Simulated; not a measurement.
# Sb4Nd3Pt7, a composed functional: a self-consistent calculation at fixed positions

Program: an electronic-structure code (development build), plane waves with its own PAW datasets. The cell is strained, with displaced atoms. It was generated, and needn't be a real material.

## Input

Lengths are in Å, energies in eV and positions fractional. Keys for the starting density, mixing and convergence are left out.

```yaml
crystal:
  lattice:
    - [0.027504, 4.190585, 0.018161]
    - [8.057876, -2.04263, 0.005127]
    - [-1.760917, 2.049723, -7.946826]
  atoms:
    - { symbol: Sb, position: [0.383505, 0.128926, 0.413775] }
    - { symbol: Sb, position: [0.669382, 0.893208, 0.608394] }
    - { symbol: Nd, position: [0.196579, 0.680619, 0.335703] }
    - { symbol: Nd, position: [0.869032, 0.328507, 0.685919] }
    - { symbol: Nd, position: [0.452274, 0.958075, 0.969902] }
    - { symbol: Pt, position: [0.144736, 0.068763, 0.745865] }
    - { symbol: Pt, position: [0.856427, 0.967338, 0.270186] }
    - { symbol: Pt, position: [0.373518, 0.626657, 0.894002] }
    - { symbol: Pt, position: [0.615298, 0.403414, 0.129812] }
    - { symbol: Pt, position: [0.045958, 0.688649, 0.687885] }
    - { symbol: Pt, position: [0.989571, 0.279153, 0.324816] }
    - { symbol: Pt, position: [0.532915, 0.501201, 0.503717] }
    - { symbol: Sb, position: [0.197905, 0.343157, 0.979991] }
    - { symbol: Sb, position: [0.794599, 0.65702, 0.02845] }
kpoints:
  mp_grid: { grid: [5, 3, 3], shift: [0.5, 0.5, 0.5] }
magnetization:
  spin_polarized: false
scf:
  occupations: { method: fermi_dirac }
  lower_state_search: "off"
hamiltonian:
  pseudopotentials: { kind: paw }
  xc: { exchange: { slater: 0.54, pbe: 0.46 }, correlation: pbesol }
basis:
  ecutwfc: 420
```

## Result

- Free energy: -133521.3966 eV per cell, -9537.2426 eV per atom (its zero depends on the PAW datasets)
- Energy extrapolated to zero smearing: -133520.5086 eV per cell
- Valence electrons: 228
- k-points at the start of the run: 23
- Spin: not polarised

Electrons near each atom are the smooth valence density's integral over a sphere (radii in Å: Sb 1.40, Nd 1.40, Pt 1.40). The spheres may overlap, only waves up to 11 Å⁻¹ are summed, and the values aren't ionic charges.

| Atom | Electrons |
|---|---|
| Sb 1 | 13.43 |
| Sb 2 | 13.37 |
| Nd 3 | 11.61 |
| Nd 4 | 11.69 |
| Nd 5 | 11.69 |
| Pt 6 | 17.25 |
| Pt 7 | 17.24 |
| Pt 8 | 17.68 |
| Pt 9 | 17.50 |
| Pt 10 | 17.11 |
| Pt 11 | 17.23 |
| Pt 12 | 16.95 |
| Sb 13 | 13.74 |
| Sb 14 | 13.94 |

Long-wave Fourier components of the smooth valence density, as its integral over the cell times exp(-iG·r), in electrons:

| h k l | d, Å | Re | Im |
|---|---|---|---|
| 0 0 1 | 7.952 | -2.94 | 3.16 |
| 0 1 0 | 7.875 | -13.9 | 0.12 |
| 0 1 -1 | 6.333 | 5.58 | 5.39 |
| 0 1 1 | 5.067 | -33.7 | 8.17 |
| 1 0 0 | 3.997 | 3.92 | -2.98 |
| 0 0 2 | 3.976 | -2.23 | 5.62 |
| 1 -1 1 | 3.960 | 5.66 | -5.24 |
| 0 2 0 | 3.937 | 7.20 | -5.58 |
| 0 1 -2 | 3.911 | -35.1 | -2.63 |
| 0 2 -1 | 3.883 | -17.5 | 5.86 |
| 1 0 1 | 3.874 | 10.4 | -2.73 |
| 1 -1 0 | 3.870 | 15.6 | 5.65 |
| 1 0 -1 | 3.329 | -23.7 | -8.27 |
| 1 1 0 | 3.321 | 5.22 | -6.68 |

This state isn't known to be the ground state.
